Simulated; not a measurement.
# Zr4As8, PBE: a self-consistent calculation at fixed positions

Program: an electronic-structure code (development build), plane waves with its own PAW datasets. The cell is a crystal's, with a point defect. It was generated, and needn't be a real material.

## Input

Lengths are in Å, energies in eV and positions fractional. Keys for the starting density, mixing and convergence are left out.

```yaml
crystal:
  lattice:
    - [6.966711, -0.170694, -0.006626]
    - [-0.226563, 9.033942, -0.153375]
    - [-0.003594, -0.062679, 3.756045]
  atoms:
    - { symbol: Zr, position: [0.221811, 0.833161, 0.218075] }
    - { symbol: Zr, position: [0.777454, 0.156424, 0.759036] }
    - { symbol: As, position: [0.721605, 0.662908, 0.261903] }
    - { symbol: Zr, position: [0.277956, 0.342656, 0.753196] }
    - { symbol: As, position: [0.079049, 0.150746, 0.246884] }
    - { symbol: Zr, position: [0.922407, 0.855888, 0.744888] }
    - { symbol: As, position: [0.585407, 0.352327, 0.249854] }
    - { symbol: As, position: [0.416375, 0.640667, 0.738812] }
    - { symbol: As, position: [0.114392, 0.53597, 0.250756] }
    - { symbol: As, position: [0.883993, 0.457157, 0.739262] }
    - { symbol: As, position: [0.618695, 0.954982, 0.237226] }
    - { symbol: As, position: [0.377869, 0.039441, 0.739494] }
kpoints:
  mp_grid: { grid: [3, 2, 5], shift: [0.5, 0.5, 0.5] }
magnetization:
  spin_polarized: false
scf:
  occupations: { method: fermi_dirac }
  lower_state_search: "off"
hamiltonian:
  pseudopotentials: { kind: paw }
  xc: pbe
basis:
  ecutwfc: 420
```

## Result

- Free energy: -55588.5083 eV per cell, -4632.3757 eV per atom (its zero depends on the PAW datasets)
- Energy extrapolated to zero smearing: -55588.3861 eV per cell
- Valence electrons: 168
- k-points at the start of the run: 15
- Spin: not polarised

Electrons near each atom are the smooth valence density's integral over a sphere (radii in Å: Zr 1.40, As 1.40). The spheres may overlap, only waves up to 11 Å⁻¹ are summed, and the values aren't ionic charges.

| Atom | Electrons |
|---|---|
| Zr 1 | 10.21 |
| Zr 2 | 10.10 |
| As 3 | 13.92 |
| Zr 4 | 10.02 |
| As 5 | 14.10 |
| Zr 6 | 10.14 |
| As 7 | 14.03 |
| As 8 | 13.96 |
| As 9 | 14.20 |
| As 10 | 14.07 |
| As 11 | 14.17 |
| As 12 | 14.11 |

Long-wave Fourier components of the smooth valence density, as its integral over the cell times exp(-iG·r), in electrons:

| h k l | d, Å | Re | Im |
|---|---|---|---|
| 0 1 0 | 9.022 | -4.48 | -0.05 |
| 1 0 0 | 6.960 | -2.58 | 1.65 |
| 1 -1 0 | 5.648 | -6.21 | 1.71 |
| 1 1 0 | 5.383 | -9.06 | -5.89 |
| 0 2 0 | 4.511 | 14.5 | -5.58 |
| 1 -2 0 | 3.874 | 5.91 | 0.68 |
| 0 0 1 | 3.754 | -0.24 | -7.94 |
| 1 2 0 | 3.703 | -4.25 | -3.96 |
| 0 1 -1 | 3.509 | -3.63 | -0.36 |
| 2 0 0 | 3.480 | -5.26 | -5.08 |
| 0 1 1 | 3.425 | 8.67 | -0.23 |
| 1 0 -1 | 3.309 | -6.80 | 1.85 |
| 2 -1 0 | 3.302 | 6.44 | 4.22 |
| 1 0 1 | 3.300 | 7.52 | -3.93 |

This state isn't known to be the ground state.
